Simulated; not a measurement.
# HfSmS2Pr2Co2AlC, a composed functional: a self-consistent calculation at fixed positions

Program: an electronic-structure code (development build), plane waves with its own PAW datasets. The cell is a stack of two films. It was generated, and needn't be a real material.

## Input

Lengths are in Å, energies in eV and positions fractional. Keys for the starting density, mixing and convergence are left out.

```yaml
crystal:
  lattice:
    - [6.535473, 0.051548, -0.059386]
    - [-1.238086, 3.881613, 0.044]
    - [-0.076174, 0.071278, 8.506386]
  atoms:
    - { symbol: Hf, position: [0.528959, 0.851709, 0.155982] }
    - { symbol: Sm, position: [0.977915, 0.612904, 0.36929] }
    - { symbol: S, position: [0.236406, 0.254001, 0.263268] }
    - { symbol: S, position: [0.890781, 0.596717, 0.041698] }
    - { symbol: Pr, position: [0.53838, 0.057112, 0.827338] }
    - { symbol: Pr, position: [0.379923, 0.508211, 0.509882] }
    - { symbol: Co, position: [0.823511, 0.16043, 0.566642] }
    - { symbol: Co, position: [0.095007, 0.348458, 0.789852] }
    - { symbol: Al, position: [0.954721, 0.772655, 0.66602] }
    - { symbol: C, position: [0.280305, 0.494885, 0.952314] }
kpoints:
  mp_grid: { grid: [3, 5, 2], shift: [0.5, 0.5, 0.5] }
magnetization:
  spin_polarized: false
scf:
  occupations: { method: fermi_dirac }
  lower_state_search: standard
hamiltonian:
  pseudopotentials: { kind: paw }
  xc: { exchange: r2scan, correlation: pbe }
basis:
  ecutwfc: 500
```

## Result

- Free energy: -50740.8869 eV per cell, -5074.0887 eV per atom (its zero depends on the PAW datasets)
- Energy extrapolated to zero smearing: -50740.4837 eV per cell
- Valence electrons: 121
- k-points at the start of the run: 15
- Spin: not polarised

Electrons near each atom are the smooth valence density's integral over a sphere (radii in Å: Hf 1.40, Sm 1.40, S 1.32, Pr 1.40, Co 1.39, Al 1.40, C 1.06). The spheres may overlap, only waves up to 11 Å⁻¹ are summed, and the values aren't ionic charges.

| Atom | Electrons |
|---|---|
| Hf 1 | 23.70 |
| Sm 2 | 13.95 |
| S 3 | 5.56 |
| S 4 | 5.16 |
| Pr 5 | 10.43 |
| Pr 6 | 10.57 |
| Co 7 | 16.86 |
| Co 8 | 16.95 |
| Al 9 | 2.47 |
| C 10 | 3.53 |

Long-wave Fourier components of the smooth valence density, as its integral over the cell times exp(-iG·r), in electrons:

| h k l | d, Å | Re | Im |
|---|---|---|---|
| 0 0 1 | 8.504 | -6.15 | -1.20 |
| 1 0 0 | 6.242 | -1.29 | 1.96 |
| 1 0 -1 | 5.061 | -21.6 | -21.9 |
| 1 0 1 | 5.003 | -16.4 | 9.01 |
| 0 0 2 | 4.252 | -6.40 | -6.74 |
| 0 1 0 | 3.891 | -3.22 | -3.24 |
| 1 -1 0 | 3.854 | -21.9 | 39.3 |
| 0 1 1 | 3.561 | 39.1 | 9.01 |
| 1 -1 -1 | 3.543 | 6.83 | 1.56 |
| 1 0 -2 | 3.534 | -15.7 | -9.80 |
| 0 1 -1 | 3.516 | -24.0 | 15.3 |
| 1 0 2 | 3.494 | 16.5 | 31.3 |
| 1 -1 1 | 3.478 | -11.6 | 2.10 |
| 2 0 0 | 3.121 | 23.7 | 1.07 |

This state isn't known to be the ground state.
